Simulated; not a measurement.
# O2Sb4Ba4Rh4, PBE: a self-consistent calculation at fixed positions

Program: an electronic-structure code (development build), plane waves with its own PAW datasets. The cell is a known structure type with other elements put in, then strained and with its atoms displaced. It was generated, and needn't be a real material.

## Input

Lengths are in Å, energies in eV and positions fractional. Keys for the starting density, mixing and convergence are left out.

```yaml
crystal:
  lattice:
    - [4.734816, -0.0032, -9.0e-05]
    - [-2.37018, 4.087816, -0.002888]
    - [-0.000382, -0.014408, 20.11014]
  atoms:
    - { symbol: O, position: [0.352894, 0.65673, 0.749169] }
    - { symbol: O, position: [0.674891, 0.327345, 0.246475] }
    - { symbol: Sb, position: [0.326393, 0.6643, 0.388972] }
    - { symbol: Sb, position: [0.648412, 0.307605, 0.886319] }
    - { symbol: Sb, position: [0.364583, 0.685545, 0.104535] }
    - { symbol: Sb, position: [0.662982, 0.324051, 0.610925] }
    - { symbol: Ba, position: [0.023893, 0.002531, 0.249245] }
    - { symbol: Ba, position: [0.997599, 0.999975, 0.747431] }
    - { symbol: Ba, position: [0.994045, 0.01444, 0.999607] }
    - { symbol: Ba, position: [0.003863, 0.989874, 0.49453] }
    - { symbol: Rh, position: [0.333645, 0.671446, 0.650861] }
    - { symbol: Rh, position: [0.669969, 0.3107, 0.144235] }
    - { symbol: Rh, position: [0.339679, 0.677342, 0.847874] }
    - { symbol: Rh, position: [0.658207, 0.328174, 0.350583] }
kpoints:
  mp_grid: { grid: [5, 5, 1], shift: [0.5, 0.0, 0.0] }
magnetization:
  spin_polarized: false
scf:
  occupations: { method: fermi_dirac }
  lower_state_search: "off"
hamiltonian:
  pseudopotentials: { kind: paw }
  xc: pbe
basis:
  ecutwfc: 420
```

## Result

- Free energy: -76489.0241 eV per cell, -5463.5017 eV per atom (its zero depends on the PAW datasets)
- Energy extrapolated to zero smearing: -76488.7982 eV per cell
- Valence electrons: 180
- k-points at the start of the run: 13
- Spin: not polarised

Electrons near each atom are the smooth valence density's integral over a sphere (radii in Å: O 0.95, Sb 1.40, Ba 1.40, Rh 1.40). The spheres may overlap, only waves up to 11 Å⁻¹ are summed, and the values aren't ionic charges.

| Atom | Electrons |
|---|---|
| O 1 | 5.65 |
| O 2 | 5.59 |
| Sb 3 | 13.09 |
| Sb 4 | 13.08 |
| Sb 5 | 13.09 |
| Sb 6 | 13.06 |
| Ba 7 | 7.39 |
| Ba 8 | 7.40 |
| Ba 9 | 7.37 |
| Ba 10 | 7.36 |
| Rh 11 | 16.15 |
| Rh 12 | 16.08 |
| Rh 13 | 16.15 |
| Rh 14 | 16.06 |

Long-wave Fourier components of the smooth valence density, as its integral over the cell times exp(-iG·r), in electrons:

| h k l | d, Å | Re | Im |
|---|---|---|---|
| 0 0 1 | 20.110 | 0.54 | 0.92 |
| 0 0 2 | 10.055 | -20.6 | -0.08 |
| 0 0 3 | 6.703 | 1.35 | -4.35 |
| 0 0 4 | 5.027 | -55.2 | -2.45 |
| 1 -1 0 | 4.099 | -34.1 | 1.60 |
| 1 0 0 | 4.095 | -35.8 | 0.11 |
| 0 1 0 | 4.086 | -25.7 | -1.51 |
| 0 0 5 | 4.022 | -1.55 | -4.04 |
| 1 -1 1 | 4.017 | -21.9 | 2.89 |
| 1 -1 -1 | 4.016 | 20.2 | 1.73 |
| 1 0 -1 | 4.013 | -23.1 | 3.07 |
| 1 0 1 | 4.012 | 18.3 | 0.22 |
| 0 1 -1 | 4.005 | 23.9 | -0.05 |
| 0 1 1 | 4.003 | -18.8 | -1.98 |

This state isn't known to be the ground state.
